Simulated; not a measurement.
# Na2Ge2Au2, a composed functional: a self-consistent calculation at fixed positions

Program: an electronic-structure code (development build), plane waves with its own PAW datasets. The cell is disordered. It was generated, and needn't be a real material.

## Input

Lengths are in Å, energies in eV and positions fractional. Keys for the starting density, mixing and convergence are left out.

```yaml
crystal:
  lattice:
    - [5.062064, 0.781218, -0.255313]
    - [-0.311709, 5.09474, -1.094995]
    - [-0.034479, 0.385893, 4.65951]
  atoms:
    - { symbol: Na, position: [0.789217, 0.816987, 0.592386] }
    - { symbol: Na, position: [0.37861, 0.446935, 0.550239] }
    - { symbol: Ge, position: [0.266157, 0.965329, 0.550174] }
    - { symbol: Ge, position: [0.908175, 0.321813, 0.747126] }
    - { symbol: Au, position: [0.106348, 0.68956, 0.087661] }
    - { symbol: Au, position: [0.468101, 0.042828, 0.071042] }
kpoints:
  mp_grid: { grid: [4, 4, 4], shift: [0.5, 0.5, 0.5] }
magnetization:
  spin_polarized: false
scf:
  occupations: { method: fermi_dirac }
  lower_state_search: "off"
hamiltonian:
  pseudopotentials: { kind: paw }
  xc: { exchange: rpbe, correlation: none }
basis:
  ecutwfc: 420
```

## Result

- Free energy: -37534.6934 eV per cell, -6255.7822 eV per atom (its zero depends on the PAW datasets)
- Energy extrapolated to zero smearing: -37534.6618 eV per cell
- Valence electrons: 84
- k-points at the start of the run: 32
- Spin: not polarised

Electrons near each atom are the smooth valence density's integral over a sphere (radii in Å: Na 1.40, Ge 1.40, Au 1.40). The spheres may overlap, only waves up to 11 Å⁻¹ are summed, and the values aren't ionic charges.

| Atom | Electrons |
|---|---|
| Na 1 | 8.55 |
| Na 2 | 8.52 |
| Ge 3 | 13.11 |
| Ge 4 | 12.80 |
| Au 5 | 17.92 |
| Au 6 | 17.86 |

Long-wave Fourier components of the smooth valence density, as its integral over the cell times exp(-iG·r), in electrons:

| h k l | d, Å | Re | Im |
|---|---|---|---|
| 0 1 0 | 5.154 | 11.8 | 6.90 |
| 1 0 0 | 5.100 | 2.01 | -16.2 |
| 0 0 1 | 4.635 | 1.88 | 7.24 |
| 1 1 0 | 3.811 | -9.72 | 3.73 |
| 0 1 -1 | 3.681 | -9.49 | 7.22 |
| 1 0 -1 | 3.486 | 11.5 | -8.48 |
| 1 -1 0 | 3.464 | -22.0 | -12.9 |
| 1 0 1 | 3.377 | -8.51 | 7.27 |
| 0 1 1 | 3.251 | 11.7 | -2.62 |
| 1 1 -1 | 3.127 | -22.8 | 7.89 |
| 1 -1 1 | 2.861 | -33.8 | 1.32 |
| 1 1 1 | 2.790 | 7.03 | 12.5 |
| 1 -1 -1 | 2.696 | -15.9 | -9.57 |
| 0 2 0 | 2.577 | 4.58 | 6.95 |

This state isn't known to be the ground state.
